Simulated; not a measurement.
# Sr2Ge2O6, RPBE: a self-consistent calculation at fixed positions

Program: an electronic-structure code (development build), plane waves with its own PAW datasets. The cell is a known structure type with other elements put in, at an estimated volume, with no exact symmetry. It was generated, and needn't be a real material.

## Input

Lengths are in Å, energies in eV and positions fractional. Keys for the starting density, mixing and convergence are left out.

```yaml
crystal:
  lattice:
    - [3.8586555, 0.05630997, -3.7457465]
    - [0.06925278, 3.91009608, 0.0129428]
    - [3.98391093, 0.08219558, 3.87100193]
  atoms:
    - { symbol: Sr, position: [0.999817, 0.017328, 0.98706] }
    - { symbol: Sr, position: [0.490216, 0.991276, 0.502745] }
    - { symbol: Ge, position: [0.983361, 0.51676, 0.529699] }
    - { symbol: Ge, position: [0.500927, 0.480842, 0.989873] }
    - { symbol: O, position: [0.248466, 0.511722, 0.764183] }
    - { symbol: O, position: [0.734328, 0.466046, 0.246403] }
    - { symbol: O, position: [0.992294, 0.030868, 0.521191] }
    - { symbol: O, position: [0.483659, 0.033582, 0.964235] }
    - { symbol: O, position: [0.248685, 0.509996, 0.246222] }
    - { symbol: O, position: [0.747696, 0.486428, 0.762056] }
kpoints:
  mp_grid: { grid: [4, 5, 3], shift: [0.0, 0.0, 0.5] }
magnetization:
  spin_polarized: false
scf:
  occupations: { method: fermi_dirac }
  lower_state_search: "off"
hamiltonian:
  pseudopotentials: { kind: paw }
  xc: rpbe
basis:
  ecutwfc: 420
```

## Result

- Free energy: -19123.4882 eV per cell, -1912.3488 eV per atom (its zero depends on the PAW datasets)
- Energy extrapolated to zero smearing: -19123.4822 eV per cell
- Valence electrons: 84
- k-points at the start of the run: 31
- Spin: not polarised

Electrons near each atom are the smooth valence density's integral over a sphere (radii in Å: Sr 1.40, Ge 1.40, O 0.95). The spheres may overlap, only waves up to 11 Å⁻¹ are summed, and the values aren't ionic charges.

| Atom | Electrons |
|---|---|
| Sr 1 | 8.12 |
| Sr 2 | 8.07 |
| Ge 3 | 13.89 |
| Ge 4 | 14.54 |
| O 5 | 5.79 |
| O 6 | 5.71 |
| O 7 | 5.74 |
| O 8 | 5.80 |
| O 9 | 5.70 |
| O 10 | 5.88 |

Long-wave Fourier components of the smooth valence density, as its integral over the cell times exp(-iG·r), in electrons:

| h k l | d, Å | Re | Im |
|---|---|---|---|
| 0 0 1 | 5.551 | 1.30 | 5.64 |
| 1 0 0 | 5.375 | -0.58 | 0.47 |
| 1 0 1 | 3.918 | -19.3 | 0.18 |
| 0 1 0 | 3.908 | -19.5 | -3.43 |
| 1 0 -1 | 3.807 | -18.9 | -3.13 |
| 0 1 1 | 3.240 | -1.63 | -3.40 |
| 1 1 0 | 3.191 | 2.40 | 0.09 |
| 0 1 -1 | 3.152 | -0.84 | -2.78 |
| 1 -1 0 | 3.131 | -1.42 | -3.04 |
| 1 1 1 | 2.817 | 18.2 | 0.12 |
| 0 0 2 | 2.775 | 16.7 | 0.13 |
| 1 -1 -1 | 2.735 | 17.0 | -0.04 |
| 1 -1 1 | 2.720 | 18.1 | -2.09 |
| 1 1 -1 | 2.719 | 17.4 | 4.26 |

This state isn't known to be the ground state.
